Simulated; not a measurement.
# Hg4Br4S4Cu4, PBE +U: a self-consistent calculation at fixed positions

Program: an electronic-structure code (development build), plane waves with its own PAW datasets. The cell is strained, with displaced atoms. It was generated, and needn't be a real material.

## Input

Lengths are in Å, energies in eV and positions fractional. Keys for the starting density, mixing and convergence are left out.

```yaml
crystal:
  lattice:
    - [10.163577, 0.053098, 0.100608]
    - [0.04872, 9.476819, 0.073212]
    - [0.041595, 0.032988, 4.254014]
  atoms:
    - { symbol: Hg, position: [0.24343, 0.207472, 0.506182] }
    - { symbol: Hg, position: [0.742392, 0.77454, 0.494329] }
    - { symbol: Br, position: [0.256449, 0.984663, 0.00502] }
    - { symbol: Br, position: [0.744352, 0.003597, 0.997898] }
    - { symbol: Hg, position: [0.492425, 0.484084, 0.535186] }
    - { symbol: Hg, position: [0.018141, 0.51054, 0.530131] }
    - { symbol: S, position: [0.46738, 0.257895, 0.488005] }
    - { symbol: S, position: [0.533785, 0.762677, 0.488479] }
    - { symbol: S, position: [0.983393, 0.755718, 0.484812] }
    - { symbol: S, position: [0.00789, 0.246181, 0.481038] }
    - { symbol: Br, position: [0.267809, 0.55959, 0.037236] }
    - { symbol: Br, position: [0.74162, 0.478052, 0.99881] }
    - { symbol: Cu, position: [0.579346, 0.206404, 0.952566], spin: 1.0 }
    - { symbol: Cu, position: [0.437188, 0.794863, 0.988313], spin: 1.0 }
    - { symbol: Cu, position: [0.073618, 0.787972, 0.998275], spin: 1.0 }
    - { symbol: Cu, position: [0.918076, 0.202922, 0.00749], spin: 1.0 }
kpoints:
  mp_grid: { grid: [2, 2, 4], shift: [0.0, 0.0, 0.5] }
magnetization:
  spin_polarized: true
scf:
  occupations: { method: fermi_dirac, width: 0.098 }
  lower_state_search: "off"
hamiltonian:
  pseudopotentials: { kind: paw }
  xc: pbe
  hubbard:
    projectors: all-electron-ortho-atomic
    sites: [{ species: Cu, l: d, u_eff: 2.9 }]
basis:
  ecutwfc: 420
```

## Result

- Free energy: -96497.5293 eV per cell, -6031.0956 eV per atom (its zero depends on the PAW datasets)
- Energy extrapolated to zero smearing: -96497.5290 eV per cell
- Valence electrons: 208
- k-points at the start of the run: 8
- Spin: collinear, with every site's spin moment under 0.01 μB

Electrons near each atom are the smooth valence density's integral over a sphere (radii in Å: Hg 1.40, Br 1.40, S 1.32, Cu 1.40). The spheres may overlap, only waves up to 11 Å⁻¹ are summed, and the values aren't ionic charges.

| Atom | Electrons |
|---|---|
| Hg 1 | 18.62 |
| Hg 2 | 18.80 |
| Br 3 | 6.08 |
| Br 4 | 6.09 |
| Hg 5 | 18.65 |
| Hg 6 | 18.53 |
| S 7 | 5.62 |
| S 8 | 5.59 |
| S 9 | 5.44 |
| S 10 | 5.35 |
| Br 11 | 6.02 |
| Br 12 | 6.03 |
| Cu 13 | 18.26 |
| Cu 14 | 18.38 |
| Cu 15 | 18.39 |
| Cu 16 | 18.34 |

Long-wave Fourier components of the smooth valence density, as its integral over the cell times exp(-iG·r), in electrons:

| h k l | d, Å | Re | Im |
|---|---|---|---|
| 1 0 0 | 10.162 | -2.28 | -0.08 |
| 0 1 0 | 9.476 | -9.03 | 2.00 |
| 1 1 0 | 6.965 | -3.02 | 2.83 |
| 1 -1 0 | 6.895 | 3.44 | 0.67 |
| 2 0 0 | 5.081 | 36.6 | -5.29 |
| 0 2 0 | 4.738 | -53.9 | -3.76 |
| 2 1 0 | 4.497 | -23.1 | 3.08 |
| 2 -1 0 | 4.459 | -31.0 | -0.36 |
| 1 2 0 | 4.311 | -1.34 | -12.7 |
| 1 -2 0 | 4.277 | -0.07 | 3.66 |
| 0 0 1 | 4.253 | 5.90 | 9.27 |
| 1 0 1 | 3.951 | -1.92 | -2.15 |
| 0 1 1 | 3.902 | 43.8 | -1.52 |
| 1 0 -1 | 3.896 | 0.01 | 10.5 |

This state isn't known to be the ground state.
